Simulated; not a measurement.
# Os4F2, r2SCAN: a self-consistent calculation at fixed positions

Program: an electronic-structure code (development build), plane waves with its own PAW datasets. The cell is a known structure type with other elements put in, at an estimated volume. It was generated, and needn't be a real material.

## Input

Lengths are in Å, energies in eV and positions fractional. Keys for the starting density, mixing and convergence are left out.

```yaml
crystal:
  lattice:
    - [0.0, 3.318366, 3.318366]
    - [3.318366, 0.0, 3.318366]
    - [3.318366, 3.318366, 0.0]
  atoms:
    - { symbol: Os, position: [0.625, 0.625, 0.625] }
    - { symbol: Os, position: [0.125, 0.625, 0.625] }
    - { symbol: Os, position: [0.625, 0.625, 0.125] }
    - { symbol: Os, position: [0.625, 0.125, 0.625] }
    - { symbol: F, position: [0.0, 0.0, 0.0] }
    - { symbol: F, position: [0.25, 0.25, 0.25] }
kpoints:
  mp_grid: { grid: [5, 5, 5], shift: [0.0, 0.0, 0.0] }
magnetization:
  spin_polarized: false
scf:
  occupations: { method: fermi_dirac }
  lower_state_search: "off"
hamiltonian:
  pseudopotentials: { kind: paw }
  xc: r2scan
basis:
  ecutwfc: 500
```

## Result

- Free energy: -47192.4152 eV per cell, -7865.4025 eV per atom (its zero depends on the PAW datasets)
- Energy extrapolated to zero smearing: -47192.3130 eV per cell
- Valence electrons: 78
- k-points at the start of the run: 10
- Spin: not polarised

Electrons near each atom are the smooth valence density's integral over a sphere (radii in Å: Os 1.40, F 0.96). The spheres may overlap, only waves up to 11 Å⁻¹ are summed, and the values aren't ionic charges.

| Atom | Electrons |
|---|---|
| Os 1 | 15.96 |
| Os 2 | 15.96 |
| Os 3 | 15.96 |
| Os 4 | 15.96 |
| F 5 | 6.67 |
| F 6 | 6.67 |

Long-wave Fourier components of the smooth valence density, as its integral over the cell times exp(-iG·r), in electrons:

| h k l | d, Å | Re | Im |
|---|---|---|---|
| 0 1 0 | 3.832 | -9.67 | 9.67 |
| 1 0 0 | 3.832 | -9.67 | 9.67 |
| 0 0 1 | 3.832 | -9.67 | 9.67 |
| 1 1 1 | 3.832 | -9.67 | -9.67 |
| 1 2 1 | 2.346 | 9.45 | 0.00 |
| 2 1 1 | 2.346 | 9.45 | 0.00 |
| 0 1 -1 | 2.346 | 9.45 | 0.00 |
| 1 0 -1 | 2.346 | 9.45 | 0.00 |
| 1 1 2 | 2.346 | 9.45 | 0.00 |
| 1 -1 0 | 2.346 | 9.45 | 0.00 |
| 0 2 1 | 2.001 | 11.2 | 11.2 |
| 1 2 0 | 2.001 | 11.2 | 11.2 |
| 2 0 1 | 2.001 | 11.2 | 11.2 |
| 2 1 0 | 2.001 | 11.2 | 11.2 |

This state isn't known to be the ground state.
